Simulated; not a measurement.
# Co2Sb2S2, CAM-B3LYP: a self-consistent calculation at fixed positions

Program: an electronic-structure code (development build), plane waves with its own PAW datasets. The cell is strained, with displaced atoms. It was generated, and needn't be a real material.

## Input

Lengths are in Å, energies in eV and positions fractional. Keys for the starting density, mixing and convergence are left out.

```yaml
crystal:
  lattice:
    - [4.896357, 0.004355, -0.013962]
    - [0.00523, 5.9944, -0.013872]
    - [-0.010338, -0.008553, 3.605301]
  atoms:
    - { symbol: Co, position: [0.293459, 0.004278, 0.993016] }
    - { symbol: Co, position: [0.743366, 0.52194, 0.555765] }
    - { symbol: Sb, position: [0.031447, 0.365025, 0.975628] }
    - { symbol: Sb, position: [0.955274, 0.882455, 0.473352] }
    - { symbol: S, position: [0.44219, 0.656029, 0.990684] }
    - { symbol: S, position: [0.554048, 0.146414, 0.507128] }
kpoints:
  mp_grid: { grid: [3, 2, 3], shift: [0, 0, 0] }
magnetization:
  spin_polarized: false
scf:
  occupations: { method: cold, width: 0.2839 }
hamiltonian:
  pseudopotentials: { kind: paw }
  xc: cam_b3lyp
basis:
  ecutwfc: 420
```

## Result

The hybrid ran on the mesh above. Its free energy and density were then corrected to a 4×3×5 mesh, by adding the change that a BLYP run showed between the two meshes.

- Free energy: -25091.7663 eV per cell, -4181.9611 eV per atom (its zero depends on the PAW datasets)
- Valence electrons: 76
- k-points at the start of the run: 10
- Spin: not polarised

Electrons near each atom are the smooth valence density's integral over a sphere (radii in Å: Co 1.39, Sb 1.40, S 1.32). The spheres may overlap, only waves up to 11 Å⁻¹ are summed, and the values aren't ionic charges.

| Atom | Electrons |
|---|---|
| Co 1 | 17.10 |
| Co 2 | 17.09 |
| Sb 3 | 13.25 |
| Sb 4 | 13.23 |
| S 5 | 5.47 |
| S 6 | 5.45 |

Long-wave Fourier components of the smooth valence density, as its integral over the cell times exp(-iG·r), in electrons:

| h k l | d, Å | Re | Im |
|---|---|---|---|
| 0 1 0 | 5.994 | 1.34 | 0.96 |
| 1 0 0 | 4.896 | 10.2 | 1.37 |
| 1 1 0 | 3.795 | -6.52 | -23.5 |
| 1 -1 0 | 3.789 | 1.05 | -21.5 |
| 0 0 1 | 3.605 | 0.84 | 5.55 |
| 0 1 -1 | 3.096 | 7.67 | -4.46 |
| 0 1 1 | 3.083 | 10.4 | -16.1 |
| 0 2 0 | 2.997 | 22.9 | 8.44 |
| 1 0 -1 | 2.911 | 0.42 | -28.9 |
| 1 0 1 | 2.895 | -5.79 | -30.0 |
| 1 1 -1 | 2.624 | -16.6 | -12.5 |
| 1 -1 -1 | 2.614 | -16.2 | 13.8 |
| 1 -1 1 | 2.610 | -10.5 | 11.3 |
| 1 1 1 | 2.604 | -3.90 | -16.6 |

This state isn't known to be the ground state.
